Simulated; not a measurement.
# TiNi2Ge2, PBE: a self-consistent calculation at fixed positions

Program: an electronic-structure code (development build), plane waves with its own PAW datasets. The cell is a known structure type with other elements put in, then strained and with its atoms displaced. It was generated, and needn't be a real material.

## Input

Lengths are in Å, energies in eV and positions fractional. Keys for the starting density, mixing and convergence are left out.

```yaml
crystal:
  lattice:
    - [-0.053889, 3.900622, 0.131208]
    - [4.033654, -0.053889, -0.002853]
    - [1.993171, 1.772154, -4.226662]
  atoms:
    - { symbol: Ti, position: [0.989947, 0.028957, 0.005216] }
    - { symbol: Ni, position: [0.72332, 0.227638, 0.533005] }
    - { symbol: Ni, position: [0.237052, 0.744787, 0.493183] }
    - { symbol: Ge, position: [0.353449, 0.404438, 0.238642] }
    - { symbol: Ge, position: [0.618223, 0.617056, 0.771883] }
kpoints:
  mp_grid: { grid: [5, 5, 4], shift: [0.5, 0.5, 0.5] }
magnetization:
  spin_polarized: false
scf:
  occupations: { method: fermi_dirac, width: 0.0212 }
  lower_state_search: "off"
hamiltonian:
  pseudopotentials: { kind: paw }
  xc: pbe
basis:
  ecutwfc: 420
```

## Result

- Free energy: -22769.1674 eV per cell, -4553.8335 eV per atom (its zero depends on the PAW datasets)
- Energy extrapolated to zero smearing: -22769.1660 eV per cell
- Valence electrons: 76
- k-points at the start of the run: 50
- Spin: not polarised

Electrons near each atom are the smooth valence density's integral over a sphere (radii in Å: Ti 1.40, Ni 1.38, Ge 1.40). The spheres may overlap, only waves up to 11 Å⁻¹ are summed, and the values aren't ionic charges.

| Atom | Electrons |
|---|---|
| Ti 1 | 10.66 |
| Ni 2 | 18.09 |
| Ni 3 | 18.13 |
| Ge 4 | 13.90 |
| Ge 5 | 13.94 |

Long-wave Fourier components of the smooth valence density, as its integral over the cell times exp(-iG·r), in electrons:

| h k l | d, Å | Re | Im |
|---|---|---|---|
| 0 0 1 | 4.283 | -19.3 | 2.17 |
| 0 1 1 | 3.649 | -4.62 | -0.29 |
| 0 1 0 | 3.648 | -7.00 | -0.26 |
| 1 0 0 | 3.639 | -7.33 | -0.92 |
| 1 0 1 | 3.455 | -11.2 | -0.80 |
| 1 -1 0 | 2.839 | -1.53 | 3.61 |
| 1 1 1 | 2.763 | -0.84 | -4.65 |
| 1 -1 -1 | 2.423 | 28.6 | 4.32 |
| 1 0 -1 | 2.382 | 20.8 | 2.73 |
| 1 1 0 | 2.376 | 30.2 | 4.31 |
| 0 1 2 | 2.330 | 11.3 | -2.45 |
| 0 1 -1 | 2.330 | 10.2 | -1.88 |
| 1 -1 1 | 2.314 | 33.0 | 0.69 |
| 1 1 2 | 2.272 | 30.5 | -0.03 |

This state isn't known to be the ground state.
